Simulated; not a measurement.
# Zn5CdSm2Ge3, a composed functional: a self-consistent calculation at fixed positions

Program: an electronic-structure code (development build), plane waves with its own PAW datasets. The cell is a crystal's, with a point defect. It was generated, and needn't be a real material.

## Input

Lengths are in Å, energies in eV and positions fractional. Keys for the starting density, mixing and convergence are left out.

```yaml
crystal:
  lattice:
    - [7.959698, -0.324531, 0.007679]
    - [-4.260901, 7.118385, 0.089822]
    - [0.004087, 0.05757, 4.061959]
  atoms:
    - { symbol: Zn, position: [0.183785, 0.029907, 0.962054] }
    - { symbol: Cd, position: [0.808369, 0.810516, 0.979761] }
    - { symbol: Zn, position: [0.999872, 0.153447, 0.972024] }
    - { symbol: Sm, position: [0.365822, 0.677915, 0.994469] }
    - { symbol: Sm, position: [0.680801, 0.327841, 0.930605] }
    - { symbol: Ge, position: [0.358296, 0.02914, 0.469111] }
    - { symbol: Ge, position: [0.637568, 0.61131, 0.530983] }
    - { symbol: Ge, position: [0.998566, 0.440801, 0.54244] }
    - { symbol: Zn, position: [0.699816, 0.985837, 0.478393] }
    - { symbol: Zn, position: [0.267462, 0.301398, 0.543445] }
    - { symbol: Zn, position: [0.997907, 0.719869, 0.454417] }
kpoints:
  mp_grid: { grid: [3, 3, 5], shift: [0.0, 0.5, 0.0] }
magnetization:
  spin_polarized: false
scf:
  occupations: { method: fermi_dirac, width: 0.1323 }
  lower_state_search: standard
hamiltonian:
  pseudopotentials: { kind: paw }
  xc: { exchange: r2scan, correlation: pbesol }
basis:
  ecutwfc: 500
```

## Result

- Free energy: -54384.6535 eV per cell, -4944.0594 eV per atom (its zero depends on the PAW datasets)
- Energy extrapolated to zero smearing: -54384.4028 eV per cell
- Valence electrons: 154
- k-points at the start of the run: 23
- Spin: not polarised

Electrons near each atom are the smooth valence density's integral over a sphere (radii in Å: Zn 1.40, Cd 1.40, Sm 1.40, Ge 1.40). The spheres may overlap, only waves up to 11 Å⁻¹ are summed, and the values aren't ionic charges.

| Atom | Electrons |
|---|---|
| Zn 1 | 11.67 |
| Cd 2 | 19.17 |
| Zn 3 | 11.46 |
| Sm 4 | 13.68 |
| Sm 5 | 13.74 |
| Ge 6 | 13.05 |
| Ge 7 | 13.28 |
| Ge 8 | 13.05 |
| Zn 9 | 11.09 |
| Zn 10 | 11.21 |
| Zn 11 | 11.38 |

Long-wave Fourier components of the smooth valence density, as its integral over the cell times exp(-iG·r), in electrons:

| h k l | d, Å | Re | Im |
|---|---|---|---|
| 1 -1 0 | 7.146 | 18.2 | -4.68 |
| 0 1 0 | 6.937 | 7.63 | 8.67 |
| 1 0 0 | 6.662 | 9.94 | 8.74 |
| 1 -2 0 | 4.145 | 11.6 | -17.7 |
| 0 0 1 | 4.061 | -5.57 | 12.6 |
| 2 -1 0 | 3.970 | -2.69 | 8.25 |
| 1 1 0 | 3.862 | -15.8 | -10.3 |
| 2 -2 0 | 3.573 | 2.28 | 4.40 |
| 0 1 1 | 3.548 | 21.3 | -2.76 |
| 1 -1 -1 | 3.547 | 15.8 | 2.58 |
| 1 -1 1 | 3.514 | 14.2 | 12.3 |
| 1 0 1 | 3.493 | 2.80 | 7.86 |
| 0 2 0 | 3.468 | -4.25 | -4.59 |
| 0 1 -1 | 3.463 | 5.82 | 9.42 |

This state isn't known to be the ground state.
